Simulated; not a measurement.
# BaCl2, PBEsol: a self-consistent calculation at fixed positions

Program: an electronic-structure code (development build), plane waves with its own PAW datasets. The cell matches entry 9009003 of the Crystallography Open Database, at 1.018 times its volume per atom.

## Input

Lengths are in Å, energies in eV and positions fractional. Keys for the starting density, mixing and convergence are left out.

```yaml
crystal:
  lattice:
    - [0.0, 3.692177, 3.692177]
    - [3.692177, 0.0, 3.692177]
    - [3.692177, 3.692177, 0.0]
  atoms:
    - { symbol: Ba, position: [0.0, 0.0, 0.0] }
    - { symbol: Cl, position: [0.25, 0.25, 0.25] }
    - { symbol: Cl, position: [0.75, 0.75, 0.75] }
kpoints:
  mp_grid: { grid: [4, 4, 4], shift: [0.0, 0.0, 0.0] }
magnetization:
  spin_polarized: false
scf:
  occupations: { method: fermi_dirac }
  lower_state_search: "off"
hamiltonian:
  pseudopotentials: { kind: paw }
  xc: pbesol
basis:
  ecutwfc: 420
```

## Result

- Free energy: -7991.9737 eV per cell, -2663.9912 eV per atom (its zero depends on the PAW datasets)
- Energy extrapolated to zero smearing: -7991.9737 eV per cell
- Valence electrons: 24
- k-points at the start of the run: 8
- Spin: not polarised

Electrons near each atom are the smooth valence density's integral over a sphere (radii in Å: Ba 1.40, Cl 1.28). The spheres may overlap, only waves up to 11 Å⁻¹ are summed, and the values aren't ionic charges.

| Atom | Electrons |
|---|---|
| Ba 1 | 7.30 |
| Cl 2 | 6.21 |
| Cl 3 | 6.21 |

Long-wave Fourier components of the smooth valence density, as its integral over the cell times exp(-iG·r), in electrons:

| h k l | d, Å | Re | Im |
|---|---|---|---|
| 1 1 1 | 4.263 | 5.52 | 0.00 |
| 0 0 1 | 4.263 | 5.52 | 0.00 |
| 0 1 0 | 4.263 | 5.52 | 0.00 |
| 1 0 0 | 4.263 | 5.52 | 0.00 |
| 0 1 1 | 3.692 | -4.38 | 0.00 |
| 1 0 1 | 3.692 | -4.38 | 0.00 |
| 1 1 0 | 3.692 | -4.38 | 0.00 |
| 0 1 -1 | 2.611 | 8.16 | 0.00 |
| 1 0 -1 | 2.611 | 8.16 | 0.00 |
| 1 1 2 | 2.611 | 8.16 | 0.00 |
| 1 2 1 | 2.611 | 8.16 | 0.00 |
| 1 -1 0 | 2.611 | 8.16 | 0.00 |
| 2 1 1 | 2.611 | 8.16 | 0.00 |
| 1 2 2 | 2.227 | 1.58 | 0.00 |

This state isn't known to be the ground state.
